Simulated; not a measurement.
# Te4Au4Ni4, PBE: a self-consistent calculation at fixed positions

Program: an electronic-structure code (development build), plane waves with its own PAW datasets. The cell is a known structure type with other elements put in, then strained and with its atoms displaced. It was generated, and needn't be a real material.

## Input

Lengths are in Å, energies in eV and positions fractional. Keys for the starting density, mixing and convergence are left out.

```yaml
crystal:
  lattice:
    - [6.732962, 0.194351, 0.16596]
    - [0.202622, 6.568573, 0.0709]
    - [-1.712535, 0.010771, 5.910768]
  atoms:
    - { symbol: Te, position: [0.673168, 0.130635, 0.983722] }
    - { symbol: Te, position: [0.3221, 0.632899, 0.502227] }
    - { symbol: Te, position: [0.343082, 0.862068, 0.014896] }
    - { symbol: Te, position: [0.667595, 0.367495, 0.496725] }
    - { symbol: Au, position: [0.458767, 0.145404, 0.23059] }
    - { symbol: Au, position: [0.526808, 0.635768, 0.266094] }
    - { symbol: Au, position: [0.530174, 0.872971, 0.764589] }
    - { symbol: Au, position: [0.46985, 0.370142, 0.739541] }
    - { symbol: Ni, position: [0.176526, 0.082297, 0.383252] }
    - { symbol: Ni, position: [0.834243, 0.583394, 0.122669] }
    - { symbol: Ni, position: [0.837613, 0.908264, 0.61478] }
    - { symbol: Ni, position: [0.181403, 0.426159, 0.893443] }
kpoints:
  mp_grid: { grid: [3, 3, 3], shift: [0.0, 0.0, 0.5] }
magnetization:
  spin_polarized: false
scf:
  occupations: { method: fermi_dirac }
  lower_state_search: "off"
hamiltonian:
  pseudopotentials: { kind: paw }
  xc: pbe
basis:
  ecutwfc: 420
```

## Result

- Free energy: -103852.1944 eV per cell, -8654.3495 eV per atom (its zero depends on the PAW datasets)
- Energy extrapolated to zero smearing: -103851.9427 eV per cell
- Valence electrons: 212
- k-points at the start of the run: 14
- Spin: not polarised

Electrons near each atom are the smooth valence density's integral over a sphere (radii in Å: Te 1.40, Au 1.40, Ni 1.38). The spheres may overlap, only waves up to 11 Å⁻¹ are summed, and the values aren't ionic charges.

| Atom | Electrons |
|---|---|
| Te 1 | 14.89 |
| Te 2 | 14.88 |
| Te 3 | 15.07 |
| Te 4 | 14.94 |
| Au 5 | 18.54 |
| Au 6 | 18.90 |
| Au 7 | 18.66 |
| Au 8 | 18.82 |
| Ni 9 | 17.21 |
| Ni 10 | 17.15 |
| Ni 11 | 17.12 |
| Ni 12 | 17.23 |

Long-wave Fourier components of the smooth valence density, as its integral over the cell times exp(-iG·r), in electrons:

| h k l | d, Å | Re | Im |
|---|---|---|---|
| 0 1 0 | 6.559 | -1.65 | 1.32 |
| 1 0 0 | 6.503 | -61.7 | -2.68 |
| 0 0 1 | 5.950 | 0.80 | -1.30 |
| 1 0 -1 | 5.083 | 0.88 | 0.53 |
| 1 1 0 | 4.771 | -4.27 | 3.09 |
| 1 -1 0 | 4.479 | 5.20 | -1.16 |
| 0 1 1 | 4.450 | -4.44 | 0.30 |
| 0 1 -1 | 4.365 | -4.77 | -2.39 |
| 1 1 -1 | 4.082 | 4.23 | -0.20 |
| 1 -1 -1 | 3.956 | 1.44 | 4.30 |
| 1 0 1 | 3.920 | -4.76 | -1.21 |
| 1 1 1 | 3.443 | -72.6 | 3.58 |
| 1 -1 1 | 3.292 | -68.9 | 2.46 |
| 0 2 0 | 3.280 | 18.3 | 0.23 |

This state isn't known to be the ground state.
